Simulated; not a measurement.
# Pt4Os2Fe7, PBE +U: a self-consistent calculation at fixed positions

Program: an electronic-structure code (development build), plane waves with its own PAW datasets. The cell is a crystal's, with a point defect. It was generated, and needn't be a real material.

## Input

Lengths are in Å, energies in eV and positions fractional. Keys for the starting density, mixing and convergence are left out.

```yaml
crystal:
  lattice:
    - [7.038442, -0.073037, 0.215554]
    - [-0.073037, 6.728258, 0.082359]
    - [0.114895, 0.043899, 3.753837]
  atoms:
    - { symbol: Pt, position: [0.265913, 0.28029, 0.029396] }
    - { symbol: Pt, position: [0.229136, 0.795718, 0.48098] }
    - { symbol: Pt, position: [0.72974, 0.702458, 0.024626] }
    - { symbol: Pt, position: [0.764937, 0.212617, 0.506881] }
    - { symbol: Os, position: [0.000601, 0.988952, 0.98592], spin: 2.0 }
    - { symbol: Os, position: [0.485606, 0.513448, 0.505436], spin: -2.0 }
    - { symbol: Fe, position: [0.829183, 0.410698, 0.989076], spin: 4.0 }
    - { symbol: Fe, position: [0.079457, 0.373865, 0.555114], spin: -4.0 }
    - { symbol: Fe, position: [0.16163, 0.582113, 0.01328], spin: -4.0 }
    - { symbol: Fe, position: [0.914764, 0.648906, 0.459468], spin: 4.0 }
    - { symbol: Fe, position: [0.612606, 0.164198, 0.006378], spin: -4.0 }
    - { symbol: Fe, position: [0.648736, 0.910044, 0.518827], spin: 4.0 }
    - { symbol: Fe, position: [0.401413, 0.833705, 0.000772], spin: 4.0 }
kpoints:
  mp_grid: { grid: [3, 3, 5], shift: [0.0, 0.0, 0.0] }
magnetization:
  spin_polarized: true
scf:
  occupations: { method: fermi_dirac }
hamiltonian:
  pseudopotentials: { kind: paw }
  xc: pbe
  hubbard:
    sites: [{ species: Fe, l: d, u_eff: 2.19 }]
    projectors: all-electron-ortho-atomic
basis:
  ecutwfc: 420
```

## Result

- Free energy: -104201.5534 eV per cell, -8015.5041 eV per atom (its zero depends on the PAW datasets)
- Energy extrapolated to zero smearing: -104201.3528 eV per cell
- Valence electrons: 216
- k-points at the start of the run: 23
- Spin: collinear

Electrons near each atom are the smooth valence density's integral over a sphere (radii in Å: Pt 1.40, Os 1.40, Fe 1.40). The spheres may overlap, only waves up to 11 Å⁻¹ are summed, and the values aren't ionic charges. The spin moments are the program's own, from other spheres that don't overlap.

| Atom | Electrons | Spin moment, μB |
|---|---|---|
| Pt 1 | 17.31 | -0.19 |
| Pt 2 | 17.60 | 0.05 |
| Pt 3 | 17.82 | -0.10 |
| Pt 4 | 17.88 | 0.17 |
| Os 5 | 14.59 | 0.17 |
| Os 6 | 14.63 | 0.27 |
| Fe 7 | 16.91 | -2.34 |
| Fe 8 | 16.33 | -2.73 |
| Fe 9 | 16.63 | -2.67 |
| Fe 10 | 16.56 | -2.64 |
| Fe 11 | 16.57 | 2.68 |
| Fe 12 | 16.31 | 2.71 |
| Fe 13 | 16.40 | 2.70 |

Long-wave Fourier components of the smooth valence density, as its integral over the cell times exp(-iG·r), in electrons:

| h k l | d, Å | Re | Im |
|---|---|---|---|
| 1 0 0 | 7.027 | 8.60 | 12.5 |
| 0 1 0 | 6.726 | -16.5 | 10.3 |
| 1 -1 0 | 4.914 | -29.3 | 13.4 |
| 1 1 0 | 4.806 | -8.09 | 5.07 |
| 0 0 1 | 3.748 | 13.5 | -2.11 |
| 2 0 0 | 3.514 | -24.4 | -12.3 |
| 1 0 1 | 3.395 | -6.21 | -6.92 |
| 0 2 0 | 3.363 | -20.3 | 10.3 |
| 0 1 1 | 3.309 | 11.0 | -7.03 |
| 0 1 -1 | 3.240 | -2.20 | -9.39 |
| 1 0 -1 | 3.225 | -4.10 | -9.22 |
| 2 -1 0 | 3.143 | 10.6 | -12.9 |
| 2 1 0 | 3.086 | -6.96 | -6.89 |
| 1 -2 0 | 3.060 | -10.1 | 3.77 |

This state isn't known to be the ground state.
